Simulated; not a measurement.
# Cl10Be2V, r2SCAN +U: a self-consistent calculation at fixed positions

Program: an electronic-structure code (development build), plane waves with its own PAW datasets. The cell is a crystal's, with a point defect. It was generated, and needn't be a real material.

## Input

Lengths are in Å, energies in eV and positions fractional. Keys for the starting density, mixing and convergence are left out.

```yaml
crystal:
  lattice:
    - [3.934895, 5.554008, -0.006412]
    - [3.927967, -5.549143, 0.003308]
    - [2.193345, 0.008258, -7.90777]
  atoms:
    - { symbol: Cl, position: [0.295223, 0.727094, 0.746876] }
    - { symbol: Cl, position: [0.713247, 0.290753, 0.25044] }
    - { symbol: Cl, position: [0.385793, 0.26353, 0.668022] }
    - { symbol: Cl, position: [0.744579, 0.603656, 0.848972] }
    - { symbol: Cl, position: [0.622058, 0.752191, 0.324714] }
    - { symbol: Cl, position: [0.249428, 0.372157, 0.159043] }
    - { symbol: Cl, position: [0.145414, 0.868089, 0.438789] }
    - { symbol: Cl, position: [0.146719, 0.895946, 0.05676] }
    - { symbol: Cl, position: [0.86259, 0.125467, 0.566735] }
    - { symbol: Cl, position: [0.880617, 0.127767, 0.939353] }
    - { symbol: Be, position: [0.071518, 0.923244, 0.750063] }
    - { symbol: Be, position: [0.928758, 0.071817, 0.262705] }
    - { symbol: V, position: [0.093312, 0.482023, 0.570932] }
  symmetry: { detect: false, time_reversal: true }
kpoints:
  mp_grid: { grid: [3, 3, 3], shift: [0.5, 0.5, 0.5] }
magnetization:
  spin_polarized: true
scf:
  occupations: { method: fermi_dirac }
  lower_state_search: "off"
hamiltonian:
  pseudopotentials: { kind: paw }
  xc: r2scan
  hubbard:
    projectors: all-electron-ortho-atomic
    sites: [{ species: V, l: d, u_eff: 1.38 }]
total_charge: 1
basis:
  ecutwfc: 500
```

## Result

- Free energy: -13944.8099 eV per cell, -1072.6777 eV per atom (its zero depends on the PAW datasets)
- Energy extrapolated to zero smearing: -13944.6473 eV per cell
- Valence electrons: 86
- k-points at the start of the run: 14
- Spin: collinear
- Total spin moment of the cell: about 2.0 μB

Electrons near each atom are the smooth valence density's integral over a sphere (radii in Å: Cl 1.28, Be 1.31, V 1.40). The spheres may overlap, only waves up to 11 Å⁻¹ are summed, and the values aren't ionic charges. The spin moments are the program's own, from other spheres that don't overlap.

| Atom | Electrons | Spin moment, μB |
|---|---|---|
| Cl 1 | 6.09 | 0.21 |
| Cl 2 | 5.90 | 0.58 |
| Cl 3 | 6.01 | 0.27 |
| Cl 4 | 5.96 | 0.38 |
| Cl 5 | 5.97 | 0.38 |
| Cl 6 | 5.97 | 0.38 |
| Cl 7 | 6.11 | 0.19 |
| Cl 8 | 5.92 | 0.62 |
| Cl 9 | 6.15 | 0.13 |
| Cl 10 | 5.96 | 0.56 |
| Be 11 | 1.11 | -0.02 |
| Be 12 | 1.15 | -0.02 |
| V 13 | 11.31 | -2.09 |

Eigenvalues of the Hubbard occupation matrices (spin up; spin down):

- V 13 3d: 0.03 0.04 0.05 0.11 0.15; 0.12 0.25 0.43 0.99 0.99

Long-wave Fourier components of the smooth valence density, as its integral over the cell times exp(-iG·r), in electrons:

| h k l | d, Å | Re | Im |
|---|---|---|---|
| 0 0 1 | 7.907 | -9.48 | 5.11 |
| 1 0 0 | 6.260 | 14.8 | -6.78 |
| 0 1 0 | 6.256 | -3.42 | -2.18 |
| 1 -1 0 | 5.552 | -2.71 | 6.41 |
| 1 0 1 | 5.544 | 1.72 | 9.18 |
| 0 1 1 | 5.534 | 3.67 | -4.51 |
| 1 -1 1 | 4.547 | 7.81 | -9.87 |
| 1 -1 -1 | 4.540 | 9.61 | -2.55 |
| 0 1 -1 | 4.452 | 6.78 | 4.73 |
| 1 0 -1 | 4.450 | -8.52 | 1.38 |
| 0 0 2 | 3.953 | 0.14 | -7.62 |
| 1 1 1 | 3.840 | 4.10 | -7.94 |
| 1 1 0 | 3.788 | 7.59 | 1.95 |
| 1 0 2 | 3.739 | 0.97 | -9.35 |

This state isn't known to be the ground state.
